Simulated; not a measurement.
# S4Fe2Re2, r2SCAN: a self-consistent calculation at fixed positions

Program: an electronic-structure code (development build), plane waves with its own PAW datasets. The cell is a known structure type with other elements put in, at an estimated volume. It was generated, and needn't be a real material.

## Input

Lengths are in Å, energies in eV and positions fractional. Keys for the starting density, mixing and convergence are left out.

```yaml
crystal:
  lattice:
    - [3.80125047, 3.79320319, 0.0]
    - [3.80125047, -3.79320319, 0.0]
    - [3.6595937, 0.0, -4.61395319]
  atoms:
    - { symbol: S, position: [0.998, 0.68, 0.773] }
    - { symbol: S, position: [0.68, 0.998, 0.273] }
    - { symbol: Fe, position: [0.6173, 0.3747, 0.989] }
    - { symbol: Fe, position: [0.3747, 0.6173, 0.489] }
    - { symbol: S, position: [0.511, 0.275, 0.713] }
    - { symbol: S, position: [0.275, 0.511, 0.213] }
    - { symbol: Re, position: [0.0947, 0.9053, 0.0] }
    - { symbol: Re, position: [0.9053, 0.0947, 0.5] }
kpoints:
  mp_grid: { grid: [4, 4, 4], shift: [0.0, 0.0, 0.5] }
magnetization:
  spin_polarized: false
scf:
  occupations: { method: fermi_dirac }
  lower_state_search: "off"
hamiltonian:
  pseudopotentials: { kind: paw }
  xc: r2scan
basis:
  ecutwfc: 500
```

## Result

- Free energy: -34355.7994 eV per cell, -4294.4749 eV per atom (its zero depends on the PAW datasets)
- Energy extrapolated to zero smearing: -34355.7007 eV per cell
- Valence electrons: 86
- k-points at the start of the run: 20
- Spin: not polarised

Electrons near each atom are the smooth valence density's integral over a sphere (radii in Å: S 1.32, Fe 1.40, Re 1.40). The spheres may overlap, only waves up to 11 Å⁻¹ are summed, and the values aren't ionic charges.

| Atom | Electrons |
|---|---|
| S 1 | 5.92 |
| S 2 | 5.92 |
| Fe 3 | 16.50 |
| Fe 4 | 16.50 |
| S 5 | 5.81 |
| S 6 | 5.81 |
| Re 7 | 13.71 |
| Re 8 | 13.71 |

Long-wave Fourier components of the smooth valence density, as its integral over the cell times exp(-iG·r), in electrons:

| h k l | d, Å | Re | Im |
|---|---|---|---|
| 0 1 0 | 4.685 | -3.32 | -0.52 |
| 1 0 0 | 4.685 | -3.32 | -0.52 |
| 1 0 1 | 4.597 | -0.73 | 6.99 |
| 0 1 1 | 4.597 | 0.73 | -6.99 |
| 1 -1 0 | 3.793 | 6.42 | 0.00 |
| 1 1 0 | 2.978 | 38.0 | 10.7 |
| 1 -1 1 | 2.930 | 10.9 | -36.9 |
| 1 -1 -1 | 2.930 | -10.9 | -36.9 |
| 1 1 2 | 2.890 | 39.7 | -5.30 |
| 0 1 -1 | 2.694 | -1.75 | -4.63 |
| 1 0 -1 | 2.694 | 1.75 | 4.63 |
| 0 2 1 | 2.684 | -1.30 | 27.0 |
| 2 0 1 | 2.684 | 1.30 | -27.0 |
| 0 1 2 | 2.644 | -3.85 | -1.17 |

This state isn't known to be the ground state.
